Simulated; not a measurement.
# Mn2TbSi2, r2SCAN: a self-consistent calculation at fixed positions

Program: an electronic-structure code (development build), plane waves with its own PAW datasets. The cell is a known structure type with other elements put in, at an estimated volume. It was generated, and needn't be a real material.

## Input

Lengths are in Å, energies in eV and positions fractional. Keys for the starting density, mixing and convergence are left out.

```yaml
crystal:
  lattice:
    - [0.0, 4.03813084, 0.0]
    - [4.03813084, 0.0, 0.0]
    - [2.01906542, 2.01906542, -4.8665702]
  atoms:
    - { symbol: Mn, position: [0.75, 0.25, 0.5], spin: 4.5 }
    - { symbol: Mn, position: [0.25, 0.75, 0.5], spin: -4.5 }
    - { symbol: Tb, position: [0.0, 0.0, 0.0], spin: 6.0 }
    - { symbol: Si, position: [0.372, 0.372, 0.256] }
    - { symbol: Si, position: [0.628, 0.628, 0.744] }
kpoints:
  mp_grid: { grid: [5, 5, 4], shift: [0.5, 0.5, 0.0] }
magnetization:
  spin_polarized: true
scf:
  occupations: { method: fermi_dirac, width: 0.0752 }
hamiltonian:
  pseudopotentials: { kind: paw }
  xc: r2scan
basis:
  ecutwfc: 500
```

## Result

- Free energy: -19045.8594 eV per cell, -3809.1719 eV per atom (its zero depends on the PAW datasets)
- Energy extrapolated to zero smearing: -19045.8190 eV per cell
- Valence electrons: 57
- k-points at the start of the run: 51 (the crystal's symmetry wasn't imposed)
- Spin: collinear
- Total spin moment of the cell: about 6.2 μB

Electrons near each atom are the smooth valence density's integral over a sphere (radii in Å: Mn 1.40, Tb 1.40, Si 1.40). The spheres may overlap, only waves up to 11 Å⁻¹ are summed, and the values aren't ionic charges. The spin moments are the program's own, from other spheres that don't overlap.

| Atom | Electrons | Spin moment, μB |
|---|---|---|
| Mn 1 | 14.83 | 2.86 |
| Mn 2 | 14.84 | -2.79 |
| Tb 3 | 16.72 | 6.03 |
| Si 4 | 3.88 | -0.01 |
| Si 5 | 3.88 | -0.01 |

Long-wave Fourier components of the smooth valence density, as its integral over the cell times exp(-iG·r), in electrons:

| h k l | d, Å | Re | Im |
|---|---|---|---|
| 0 0 1 | 4.867 | -10.8 | 0.00 |
| 0 1 0 | 3.730 | 10.8 | 0.01 |
| 0 1 1 | 3.730 | 10.8 | -0.01 |
| 1 0 0 | 3.730 | 10.8 | 0.00 |
| 1 0 1 | 3.730 | 10.8 | 0.00 |
| 1 1 1 | 2.855 | -7.27 | 0.00 |
| 1 -1 0 | 2.855 | -7.27 | 0.00 |
| 0 1 2 | 2.529 | 10.8 | 0.00 |
| 0 1 -1 | 2.529 | 10.8 | 0.00 |
| 1 0 2 | 2.529 | 10.8 | -0.01 |
| 1 0 -1 | 2.529 | 10.8 | 0.01 |
| 1 1 0 | 2.463 | 27.6 | 0.00 |
| 1 1 2 | 2.463 | 27.6 | 0.00 |
| 1 -1 1 | 2.463 | 27.6 | 0.00 |

This state isn't known to be the ground state. An open f shell has many self-consistent states, and a run often ends in a higher one.
